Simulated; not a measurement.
# Sb2Cd2P2S4, HSE06: a self-consistent calculation at fixed positions

Program: an electronic-structure code (development build), plane waves with its own PAW datasets. The cell is a known structure type with other elements put in, at an estimated volume. It was generated, and needn't be a real material.

## Input

Lengths are in Å, energies in eV and positions fractional. Keys for the starting density, mixing and convergence are left out.

```yaml
crystal:
  lattice:
    - [0.0, 3.837384, 0.0]
    - [6.314942, -1.918692, 0.0]
    - [0.182693, 0.0, -9.429158]
  atoms:
    - { symbol: Sb, position: [0.28673, 0.57346, 0.31185] }
    - { symbol: Sb, position: [0.71327, 0.42654, 0.68815] }
    - { symbol: Cd, position: [0.0, 0.0, 0.0] }
    - { symbol: Cd, position: [0.0, 0.0, 0.5] }
    - { symbol: P, position: [0.36487, 0.72974, 0.92411] }
    - { symbol: P, position: [0.63513, 0.27026, 0.07589] }
    - { symbol: S, position: [0.35424, 0.70848, 0.54971] }
    - { symbol: S, position: [0.64576, 0.29152, 0.45029] }
    - { symbol: S, position: [0.91539, 0.83078, 0.25877] }
    - { symbol: S, position: [0.08461, 0.16922, 0.74123] }
kpoints:
  mp_grid: { grid: [3, 2, 1], shift: [0, 0, 0] }
magnetization:
  spin_polarized: false
scf:
  occupations: { method: gaussian, width: 0.0148 }
hamiltonian:
  pseudopotentials: { kind: paw }
  xc: hse06
basis:
  ecutwfc: 420
```

## Result

The hybrid ran on the mesh above. Its free energy and density were then corrected to a 5×3×2 mesh, by adding the change that a PBE run showed between the two meshes.

- Free energy: -34613.7425 eV per cell, -3461.3743 eV per atom (its zero depends on the PAW datasets)
- Valence electrons: 104
- k-points at the start of the run: 4
- Spin: not polarised

Electrons near each atom are the smooth valence density's integral over a sphere (radii in Å: Sb 1.40, Cd 1.40, P 1.39, S 1.32). The spheres may overlap, only waves up to 11 Å⁻¹ are summed, and the values aren't ionic charges.

| Atom | Electrons |
|---|---|
| Sb 1 | 12.98 |
| Sb 2 | 12.98 |
| Cd 3 | 18.80 |
| Cd 4 | 18.75 |
| P 5 | 3.96 |
| P 6 | 3.96 |
| S 7 | 5.41 |
| S 8 | 5.41 |
| S 9 | 5.40 |
| S 10 | 5.40 |

Long-wave Fourier components of the smooth valence density, as its integral over the cell times exp(-iG·r), in electrons:

| h k l | d, Å | Re | Im |
|---|---|---|---|
| 0 0 1 | 9.429 | -13.7 | 0.00 |
| 0 1 0 | 6.314 | 14.2 | 0.00 |
| 0 1 1 | 5.294 | 21.5 | 0.00 |
| 0 1 -1 | 5.200 | -2.53 | 0.00 |
| 0 0 2 | 4.715 | 19.1 | 0.00 |
| 0 1 2 | 3.813 | 31.4 | 0.00 |
| 0 1 -2 | 3.743 | 45.5 | 0.00 |
| 1 0 0 | 3.672 | 24.2 | 0.00 |
| 1 -1 0 | 3.672 | 24.2 | 0.00 |
| 1 0 1 | 3.428 | -8.63 | 0.00 |
| 1 -1 -1 | 3.428 | -8.64 | 0.00 |
| 1 0 -1 | 3.415 | 13.7 | 0.00 |
| 1 -1 1 | 3.415 | 13.7 | 0.00 |
| 0 2 0 | 3.157 | 27.1 | 0.00 |

This state isn't known to be the ground state.
